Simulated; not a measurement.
# O4Zr2, RPBE: a self-consistent calculation at fixed positions

Program: an electronic-structure code (development build), plane waves with its own PAW datasets. The cell is strained, with displaced atoms. It was generated, and needn't be a real material.

## Input

Lengths are in Å, energies in eV and positions fractional. Keys for the starting density, mixing and convergence are left out.

```yaml
crystal:
  lattice:
    - [3.62021602, 0.00557841, 0.01308992]
    - [0.00557841, 3.64350847, -0.00014121]
    - [0.01888546, -0.00020372, 5.2638791]
  atoms:
    - { symbol: O, position: [0.99443354, 0.50378178, 0.04564442] }
    - { symbol: O, position: [0.00408756, 0.48848599, 0.55292901] }
    - { symbol: O, position: [0.50514394, 0.98371378, 0.44757244] }
    - { symbol: O, position: [0.51508284, 0.98410585, 0.94538865] }
    - { symbol: Zr, position: [0.00743164, 0.97322555, 0.99843256] }
    - { symbol: Zr, position: [0.50221651, 0.49384517, 0.49783264] }
kpoints:
  mp_grid: { grid: [5, 5, 4], shift: [0.5, 0.0, 0.5] }
magnetization:
  spin_polarized: false
scf:
  occupations: { method: fermi_dirac }
  lower_state_search: "off"
hamiltonian:
  pseudopotentials: { kind: paw }
  xc: rpbe
basis:
  ecutwfc: 420
```

## Result

- Free energy: -10659.8438 eV per cell, -1776.6406 eV per atom (its zero depends on the PAW datasets)
- Energy extrapolated to zero smearing: -10659.8438 eV per cell
- Valence electrons: 48
- k-points at the start of the run: 50
- Spin: not polarised

Electrons near each atom are the smooth valence density's integral over a sphere (radii in Å: O 0.95, Zr 1.40). The spheres may overlap, only waves up to 11 Å⁻¹ are summed, and the values aren't ionic charges.

| Atom | Electrons |
|---|---|
| O 1 | 6.01 |
| O 2 | 5.99 |
| O 3 | 5.98 |
| O 4 | 6.00 |
| Zr 5 | 11.84 |
| Zr 6 | 11.70 |

Long-wave Fourier components of the smooth valence density, as its integral over the cell times exp(-iG·r), in electrons:

| h k l | d, Å | Re | Im |
|---|---|---|---|
| 0 0 1 | 5.264 | 0.06 | 0.29 |
| 0 1 0 | 3.643 | -0.12 | 1.71 |
| 1 0 0 | 3.620 | 0.02 | 0.46 |
| 0 1 -1 | 2.996 | 11.5 | 1.63 |
| 0 1 1 | 2.996 | 11.8 | 1.64 |
| 1 0 1 | 2.993 | 11.9 | 0.46 |
| 1 0 -1 | 2.973 | 11.8 | -0.11 |
| 0 0 2 | 2.632 | 24.0 | 0.61 |
| 1 1 0 | 2.572 | -6.71 | 0.17 |
| 1 -1 0 | 2.564 | -6.66 | 0.21 |
| 1 1 1 | 2.316 | -0.10 | 0.54 |
| 1 -1 1 | 2.310 | -0.36 | -1.23 |
| 1 1 -1 | 2.306 | -0.04 | 0.98 |
| 1 -1 -1 | 2.300 | 0.16 | -0.82 |

This state isn't known to be the ground state.
